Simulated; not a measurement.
# Pb4O8Fe3Cl, PBE: a self-consistent calculation at fixed positions

Program: an electronic-structure code (development build), plane waves with its own PAW datasets. The cell is a crystal's, with a point defect. It was generated, and needn't be a real material.

## Input

Lengths are in Å, energies in eV and positions fractional. Keys for the starting density, mixing and convergence are left out.

```yaml
crystal:
  lattice:
    - [3.877413, -0.001751, -0.002165]
    - [-0.001751, 3.883176, 0.001049]
    - [-0.008455, 0.004095, 15.17663]
  atoms:
    - { symbol: Pb, position: [0.027251, 0.988839, 0.002842] }
    - { symbol: Pb, position: [0.010014, 0.993297, 0.237174] }
    - { symbol: Pb, position: [0.999871, 0.992299, 0.50314] }
    - { symbol: Pb, position: [0.007611, 0.994128, 0.743317] }
    - { symbol: O, position: [0.503765, 0.50087, 0.360841] }
    - { symbol: Fe, position: [0.487775, 0.481211, 0.623733] }
    - { symbol: Fe, position: [0.49702, 0.494448, 0.869681] }
    - { symbol: Fe, position: [0.508439, 0.984688, 0.342873] }
    - { symbol: O, position: [0.957845, 0.52572, 0.340027] }
    - { symbol: O, position: [0.53415, 0.494649, 0.473487] }
    - { symbol: O, position: [0.512367, 0.004549, 0.612087] }
    - { symbol: O, position: [0.000715, 0.512704, 0.603782] }
    - { symbol: O, position: [0.503832, 0.497172, 0.749699] }
    - { symbol: O, position: [0.50393, 0.990829, 0.913531] }
    - { symbol: O, position: [0.986325, 0.491708, 0.915036] }
    - { symbol: Cl, position: [0.488913, 0.491586, 0.122878] }
kpoints:
  mp_grid: { grid: [5, 5, 2], shift: [0.0, 0.0, 0.5] }
magnetization:
  spin_polarized: false
scf:
  occupations: { method: fermi_dirac, width: 0.0725 }
  lower_state_search: "off"
hamiltonian:
  pseudopotentials: { kind: paw }
  xc: pbe
total_charge: -1
basis:
  ecutwfc: 420
```

## Result

- Free energy: -66662.4773 eV per cell, -4166.4048 eV per atom (its zero depends on the PAW datasets)
- Energy extrapolated to zero smearing: -66662.3346 eV per cell
- Valence electrons: 160
- k-points at the start of the run: 25
- Spin: not polarised

Electrons near each atom are the smooth valence density's integral over a sphere (radii in Å: Pb 1.40, O 0.95, Fe 1.40, Cl 1.28). The spheres may overlap, only waves up to 11 Å⁻¹ are summed, and the values aren't ionic charges.

| Atom | Electrons |
|---|---|
| Pb 1 | 11.99 |
| Pb 2 | 12.11 |
| Pb 3 | 11.90 |
| Pb 4 | 11.79 |
| O 5 | 5.51 |
| Fe 6 | 16.54 |
| Fe 7 | 16.19 |
| Fe 8 | 15.97 |
| O 9 | 5.46 |
| O 10 | 5.49 |
| O 11 | 5.67 |
| O 12 | 5.66 |
| O 13 | 5.67 |
| O 14 | 5.63 |
| O 15 | 5.62 |
| Cl 16 | 6.23 |

Long-wave Fourier components of the smooth valence density, as its integral over the cell times exp(-iG·r), in electrons:

| h k l | d, Å | Re | Im |
|---|---|---|---|
| 0 0 1 | 15.177 | -15.6 | 13.6 |
| 0 0 2 | 7.588 | -2.15 | 15.1 |
| 0 0 3 | 5.059 | 17.2 | 21.6 |
| 0 1 0 | 3.883 | -0.11 | 1.71 |
| 1 0 0 | 3.877 | -16.3 | 0.04 |
| 0 0 4 | 3.794 | -16.3 | -6.79 |
| 0 1 1 | 3.763 | 4.08 | -22.1 |
| 0 1 -1 | 3.761 | -1.65 | 21.4 |
| 1 0 -1 | 3.758 | 7.75 | 5.89 |
| 1 0 1 | 3.756 | 11.2 | -12.3 |
| 0 1 2 | 3.458 | -4.36 | 1.78 |
| 0 1 -2 | 3.456 | 0.96 | -2.66 |
| 1 0 -2 | 3.454 | 8.79 | 11.5 |
| 1 0 2 | 3.451 | 2.00 | -11.8 |

This state isn't known to be the ground state.
